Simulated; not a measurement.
# Ta4O10, a composed functional: a self-consistent calculation at fixed positions

Program: an electronic-structure code (development build), plane waves with its own PAW datasets. The cell matches entry 2102123 of the Crystallography Open Database, at 1.000 times its volume per atom.

## Input

Lengths are in Å, energies in eV and positions fractional. Keys for the starting density, mixing and convergence are left out.

```yaml
crystal:
  lattice:
    - [6.39265, 2.42685, 0.0]
    - [6.39265, -2.42685, 0.0]
    - [1.36195, 0.0, -5.35719]
  atoms:
    - { symbol: Ta, position: [0.3865, 0.8925, 0.7377] }
    - { symbol: Ta, position: [0.1075, 0.6135, 0.7623] }
    - { symbol: Ta, position: [0.6135, 0.1075, 0.2623] }
    - { symbol: Ta, position: [0.8925, 0.3865, 0.2377] }
    - { symbol: O, position: [0.102, 0.898, 0.75] }
    - { symbol: O, position: [0.898, 0.102, 0.25] }
    - { symbol: O, position: [0.44, 0.338, 0.01] }
    - { symbol: O, position: [0.662, 0.56, 0.49] }
    - { symbol: O, position: [0.56, 0.662, 0.99] }
    - { symbol: O, position: [0.338, 0.44, 0.51] }
    - { symbol: O, position: [0.73, 0.868, 0.645] }
    - { symbol: O, position: [0.132, 0.27, 0.855] }
    - { symbol: O, position: [0.27, 0.132, 0.355] }
    - { symbol: O, position: [0.868, 0.73, 0.145] }
kpoints:
  mp_grid: { grid: [4, 4, 4], shift: [0.5, 0.5, 0.0] }
magnetization:
  spin_polarized: false
scf:
  occupations: { method: fermi_dirac }
  lower_state_search: "off"
hamiltonian:
  pseudopotentials: { kind: paw }
  xc: { exchange: r2scan, correlation: pbe }
basis:
  ecutwfc: 500
```

## Result

- Free energy: -45470.6159 eV per cell, -3247.9011 eV per atom (its zero depends on the PAW datasets)
- Energy extrapolated to zero smearing: -45470.6159 eV per cell
- Valence electrons: 112
- k-points at the start of the run: 22
- Spin: not polarised

Electrons near each atom are the smooth valence density's integral over a sphere (radii in Å: Ta 1.40, O 0.95). The spheres may overlap, only waves up to 11 Å⁻¹ are summed, and the values aren't ionic charges.

| Atom | Electrons |
|---|---|
| Ta 1 | 12.41 |
| Ta 2 | 12.41 |
| Ta 3 | 12.41 |
| Ta 4 | 12.41 |
| O 5 | 5.88 |
| O 6 | 5.88 |
| O 7 | 6.01 |
| O 8 | 6.01 |
| O 9 | 6.01 |
| O 10 | 6.01 |
| O 11 | 5.86 |
| O 12 | 5.86 |
| O 13 | 5.86 |
| O 14 | 5.86 |

Long-wave Fourier components of the smooth valence density, as its integral over the cell times exp(-iG·r), in electrons:

| h k l | d, Å | Re | Im |
|---|---|---|---|
| 1 1 0 | 6.196 | -10.8 | 0.00 |
| 0 1 0 | 4.519 | -0.62 | 0.00 |
| 1 0 0 | 4.519 | -0.62 | 0.00 |
| 0 1 1 | 3.618 | -26.3 | 0.00 |
| 1 0 1 | 3.618 | 26.3 | 0.00 |
| 0 1 -1 | 3.311 | 19.7 | 0.00 |
| 1 0 -1 | 3.311 | -19.7 | 0.00 |
| 1 2 0 | 3.146 | 2.30 | 0.00 |
| 2 1 0 | 3.146 | 2.30 | 0.00 |
| 2 2 0 | 3.098 | -26.6 | 0.00 |
| 1 2 1 | 2.966 | 18.7 | 0.00 |
| 2 1 1 | 2.966 | -18.7 | 0.00 |
| 1 1 2 | 2.714 | 10.3 | 0.00 |
| 0 0 2 | 2.679 | -18.2 | 0.00 |

This state isn't known to be the ground state.
